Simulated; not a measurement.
# S4Ni2, PBE +U: a self-consistent calculation at fixed positions

Program: an electronic-structure code (development build), plane waves with its own PAW datasets. The cell is a known structure type with other elements put in, at an estimated volume. It was generated, and needn't be a real material.

## Input

Lengths are in Å, energies in eV and positions fractional. Keys for the starting density, mixing and convergence are left out.

```yaml
crystal:
  lattice:
    - [4.836124, -2.826745, 0.0]
    - [1.612041, -2.826745, -14.421954]
    - [3.224083, 0.0, -14.421954]
  atoms:
    - { symbol: S, position: [0.1689, 0.2971, 0.0981] }
    - { symbol: S, position: [0.6689, 0.7971, 0.5981] }
    - { symbol: S, position: [0.0641, 0.4019, 0.2029] }
    - { symbol: S, position: [0.5641, 0.9019, 0.7029] }
    - { symbol: Ni, position: [0.284, 0.852, 0.648], spin: 2.0 }
    - { symbol: Ni, position: [0.784, 0.352, 0.148], spin: 2.0 }
kpoints:
  mp_grid: { grid: [4, 6, 6], shift: [0.5, 0.5, 0.5] }
magnetization:
  spin_polarized: true
scf:
  occupations: { method: methfessel_paxton, width: 0.0131 }
hamiltonian:
  pseudopotentials: { kind: paw }
  xc: pbe
  hubbard:
    projectors: all-electron-ortho-atomic
    sites: [{ species: Ni, l: d, u_eff: 5.42 }]
    double_counting: amf
basis:
  ecutwfc: 420
```

## Result

- Free energy: -15288.1324 eV per cell, -2548.0221 eV per atom (its zero depends on the PAW datasets)
- Energy extrapolated to zero smearing: -15288.1324 eV per cell
- Valence electrons: 60
- k-points at the start of the run: 72 (the crystal's symmetry wasn't imposed)
- Spin: collinear
- Total spin moment of the cell: about 0.2 μB

Electrons near each atom are the smooth valence density's integral over a sphere (radii in Å: S 1.32, Ni 1.38). The spheres may overlap, only waves up to 11 Å⁻¹ are summed, and the values aren't ionic charges. The spin moments are the program's own, from other spheres that don't overlap.

| Atom | Electrons | Spin moment, μB |
|---|---|---|
| S 1 | 5.13 | -0.17 |
| S 2 | 5.13 | 0.18 |
| S 3 | 5.13 | -0.17 |
| S 4 | 5.13 | 0.18 |
| Ni 5 | 17.56 | 0.09 |
| Ni 6 | 17.56 | 0.05 |

Long-wave Fourier components of the smooth valence density, as its integral over the cell times exp(-iG·r), in electrons:

| h k l | d, Å | Re | Im |
|---|---|---|---|
| 0 1 1 | 14.422 | -53.7 | 0.00 |
| 0 2 2 | 7.211 | 39.0 | 0.00 |
| 0 3 3 | 4.807 | -24.9 | 0.00 |
| 0 4 4 | 3.606 | 17.6 | 0.00 |
| 0 5 5 | 2.884 | -17.0 | 0.00 |
| 1 1 0 | 2.827 | 8.21 | -21.6 |
| 1 0 1 | 2.801 | 22.7 | 1.85 |
| 2 1 1 | 2.801 | 22.7 | -1.83 |
| 1 0 -1 | 2.774 | -10.2 | 21.0 |
| 1 2 1 | 2.774 | -10.2 | 21.0 |
| 1 1 2 | 2.749 | -22.7 | -3.86 |
| 1 -1 0 | 2.749 | -22.7 | -3.86 |
| 2 0 0 | 2.749 | -22.7 | 3.84 |
| 2 2 2 | 2.749 | -22.7 | 3.84 |

This state isn't known to be the ground state.
